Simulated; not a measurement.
# LaO6N3, a composed functional: a self-consistent calculation at fixed positions

Program: an electronic-structure code (development build), plane waves with its own PAW datasets. The cell is strained, with displaced atoms. It was generated, and needn't be a real material.

## Input

Lengths are in Å, energies in eV and positions fractional. Keys for the starting density, mixing and convergence are left out.

```yaml
crystal:
  lattice:
    - [5.291245, 2.975536, 1.307629]
    - [-5.31998, 2.98315, 1.402323]
    - [-0.007773, -5.942794, 1.319279]
  atoms:
    - { symbol: La, position: [0.27712, 0.278479, 0.282674] }
    - { symbol: O, position: [0.555863, 0.151059, 0.149208] }
    - { symbol: O, position: [0.14084, 0.549845, 0.143536] }
    - { symbol: O, position: [0.15332, 0.153932, 0.556859] }
    - { symbol: O, position: [0.603501, 0.858904, 0.861344] }
    - { symbol: O, position: [0.852436, 0.600206, 0.85979] }
    - { symbol: O, position: [0.862183, 0.860133, 0.606016] }
    - { symbol: "N", position: [0.418878, 0.881627, 0.877533] }
    - { symbol: "N", position: [0.885774, 0.431866, 0.891602] }
    - { symbol: "N", position: [0.877955, 0.88187, 0.41935] }
kpoints:
  mp_grid: { grid: [3, 3, 3], shift: [0, 0, 0] }
magnetization:
  spin_polarized: false
scf:
  occupations: { method: methfessel_paxton, width: 0.2662 }
hamiltonian:
  pseudopotentials: { kind: paw }
  xc: { preset: r2scan0, exx: 0.362 }
basis:
  ecutwfc: 500
```

## Result

The hybrid ran on the mesh above. Its free energy and density were then corrected to a 5×5×5 mesh, by adding the change that an r2SCAN run showed between the two meshes.

- Free energy: -10818.9156 eV per cell, -1081.8916 eV per atom (its zero depends on the PAW datasets)
- Valence electrons: 62
- k-points at the start of the run: 14
- Spin: not polarised

Electrons near each atom are the smooth valence density's integral over a sphere (radii in Å: La 1.40, O 0.95, N 1.02). The spheres may overlap, only waves up to 11 Å⁻¹ are summed, and the values aren't ionic charges.

| Atom | Electrons |
|---|---|
| La 1 | 8.07 |
| O 2 | 6.06 |
| O 3 | 6.21 |
| O 4 | 6.08 |
| O 5 | 6.06 |
| O 6 | 6.12 |
| O 7 | 6.10 |
| N 8 | 6.05 |
| N 9 | 6.41 |
| N 10 | 6.10 |

Long-wave Fourier components of the smooth valence density, as its integral over the cell times exp(-iG·r), in electrons:

| h k l | d, Å | Re | Im |
|---|---|---|---|
| 1 -1 0 | 5.305 | 5.02 | -0.25 |
| 0 1 -1 | 5.191 | 4.79 | 0.29 |
| 1 0 -1 | 5.185 | 4.79 | 0.85 |
| 0 1 0 | 3.712 | 4.18 | 2.10 |
| 1 0 0 | 3.669 | 4.60 | 2.45 |
| 0 0 1 | 3.661 | 4.76 | 2.42 |
| 1 -2 1 | 3.042 | -9.52 | 2.58 |
| 2 -1 -1 | 3.038 | -9.55 | -3.19 |
| 1 -1 -1 | 3.035 | -19.8 | -0.41 |
| 1 1 -1 | 3.002 | -19.4 | -0.30 |
| 1 -1 1 | 2.991 | -19.4 | 0.11 |
| 1 1 -2 | 2.974 | -10.3 | 2.97 |
| 1 -2 0 | 2.655 | 11.9 | 4.07 |
| 2 -2 0 | 2.652 | 14.0 | 0.33 |

This state isn't known to be the ground state.
